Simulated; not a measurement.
# NbI2, a composed functional: a self-consistent calculation at fixed positions

Program: an electronic-structure code (development build), plane waves with its own PAW datasets. The system is an isolated atom, molecule or cluster in a periodic box.

## Input

Lengths are in Å, energies in eV and positions fractional. Keys for the starting density, mixing and convergence are left out.

```yaml
crystal:
  lattice:
    - [12.605585, 0.0, 0.0]
    - [0.0, 11.485131, 0.0]
    - [0.0, 0.0, 10.231943]
  atoms:
    - { symbol: Nb, position: [0.422647563, 0.413425309, 0.57103055] }
    - { symbol: I, position: [0.348194151, 0.617837096, 0.42896945] }
    - { symbol: I, position: [0.651805849, 0.382162904, 0.51788743] }
kpoints:
  mp_grid: { grid: [1, 1, 1], shift: [0, 0, 0] }
magnetization:
  spin_polarized: false
scf:
  occupations: { method: gaussian, width: 0.1349 }
hamiltonian:
  pseudopotentials: { kind: paw }
  xc:
    exchange: pbe
    correlation: pbe
    exx: { coeff: 0.437, omega: 0.157 }
total_charge: 1
basis:
  ecutwfc: 420
```

## Result

- Free energy: -19589.0000 eV per cell, -6529.6667 eV per atom (its zero depends on the PAW datasets)
- Valence electrons: 46
- k-points at the start of the run: 1
- Spin: not polarised

Electrons near each atom are the smooth valence density's integral over a sphere (radii in Å: Nb 1.40, I 1.40). The spheres may overlap, only waves up to 11 Å⁻¹ are summed, and the values aren't ionic charges.

| Atom | Electrons |
|---|---|
| Nb 1 | 10.67 |
| I 2 | 14.97 |
| I 3 | 14.96 |

Long-wave Fourier components of the smooth valence density, as its integral over the cell times exp(-iG·r), in electrons:

| h k l | d, Å | Re | Im |
|---|---|---|---|
| 1 0 0 | 12.606 | -29.4 | -5.31 |
| 0 1 0 | 11.485 | -34.0 | -5.87 |
| 0 0 1 | 10.232 | -40.9 | -0.30 |
| 1 1 0 | 8.490 | 36.7 | 9.54 |
| 1 -1 0 | 8.490 | 7.36 | -0.61 |
| 1 0 1 | 7.944 | 21.2 | 2.21 |
| 1 0 -1 | 7.944 | 30.8 | 4.70 |
| 0 1 1 | 7.640 | 38.1 | 5.67 |
| 0 1 -1 | 7.640 | 22.3 | 6.28 |
| 1 1 1 | 6.534 | -34.7 | -10.1 |
| 1 1 -1 | 6.534 | -30.9 | -5.76 |
| 1 -1 1 | 6.534 | 2.16 | 6.72 |
| 1 -1 -1 | 6.534 | -14.5 | -3.03 |
| 2 0 0 | 6.303 | -3.59 | 8.30 |

A later search on this cell and these settings reached a state 30 meV per atom lower, so the state above isn't the ground state.
